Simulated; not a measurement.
# Li2CaF8Hf, r2SCAN: a self-consistent calculation at fixed positions

Program: an electronic-structure code (development build), plane waves with its own PAW datasets. The cell is a known structure type with other elements put in, at an estimated volume, with no exact symmetry. It was generated, and needn't be a real material.

## Input

Lengths are in Å, energies in eV and positions fractional. Keys for the starting density, mixing and convergence are left out.

```yaml
crystal:
  lattice:
    - [0.17146373, 5.23210431, -0.07420811]
    - [5.18502101, 0.17146373, 0.08543558]
    - [2.59019526, 2.77825993, -5.54344302]
  atoms:
    - { symbol: Li, position: [0.525657, 0.469245, 0.984649] }
    - { symbol: Ca, position: [0.005388, 0.025399, 0.992038] }
    - { symbol: F, position: [0.529245, 0.683195, 0.184529] }
    - { symbol: F, position: [0.273682, 0.76435, 0.830153] }
    - { symbol: F, position: [0.267194, 0.134061, 0.168327] }
    - { symbol: F, position: [0.899775, 0.434238, 0.819388] }
    - { symbol: F, position: [0.009262, 0.591155, 0.365085] }
    - { symbol: F, position: [0.393098, 0.366874, 0.657087] }
    - { symbol: F, position: [0.608343, 0.04263, 0.372] }
    - { symbol: F, position: [0.946042, 0.016099, 0.64715] }
    - { symbol: Hf, position: [0.269039, 0.776568, 0.49682] }
    - { symbol: Li, position: [0.753098, 0.241029, 0.511792] }
kpoints:
  mp_grid: { grid: [4, 4, 3], shift: [0.5, 0.0, 0.0] }
magnetization:
  spin_polarized: false
scf:
  occupations: { method: fermi_dirac, width: 0.0789 }
  lower_state_search: "off"
hamiltonian:
  pseudopotentials: { kind: paw }
  xc: r2scan
basis:
  ecutwfc: 500
```

## Result

- Free energy: -24464.6478 eV per cell, -2038.7206 eV per atom (its zero depends on the PAW datasets)
- Energy extrapolated to zero smearing: -24464.6478 eV per cell
- Valence electrons: 98
- k-points at the start of the run: 24
- Spin: not polarised

Electrons near each atom are the smooth valence density's integral over a sphere (radii in Å: Li 1.40, Ca 1.40, F 0.96, Hf 1.40). The spheres may overlap, only waves up to 11 Å⁻¹ are summed, and the values aren't ionic charges.

| Atom | Electrons |
|---|---|
| Li 1 | 3.42 |
| Ca 2 | 8.52 |
| F 3 | 6.74 |
| F 4 | 6.77 |
| F 5 | 6.75 |
| F 6 | 6.78 |
| F 7 | 6.72 |
| F 8 | 6.76 |
| F 9 | 6.79 |
| F 10 | 6.77 |
| Hf 11 | 23.80 |
| Li 12 | 3.86 |

Long-wave Fourier components of the smooth valence density, as its integral over the cell times exp(-iG·r), in electrons:

| h k l | d, Å | Re | Im |
|---|---|---|---|
| 0 0 1 | 5.545 | -19.0 | 1.38 |
| 1 0 1 | 4.779 | 6.12 | 23.1 |
| 0 1 0 | 4.751 | 7.88 | 18.4 |
| 1 0 0 | 4.671 | 2.44 | -24.7 |
| 0 1 1 | 4.630 | 2.69 | -21.1 |
| 1 1 1 | 3.804 | -13.1 | 4.20 |
| 1 -1 0 | 3.559 | -16.5 | -0.12 |
| 1 1 0 | 3.142 | 23.7 | -6.17 |
| 1 1 2 | 3.132 | 22.7 | -6.53 |
| 1 0 2 | 3.060 | -2.36 | -3.85 |
| 0 1 -1 | 3.057 | -6.01 | -8.85 |
| 1 -1 1 | 3.056 | 25.2 | 0.12 |
| 1 0 -1 | 2.976 | 2.30 | 1.81 |
| 0 1 2 | 2.961 | 0.19 | 6.53 |

This state isn't known to be the ground state.
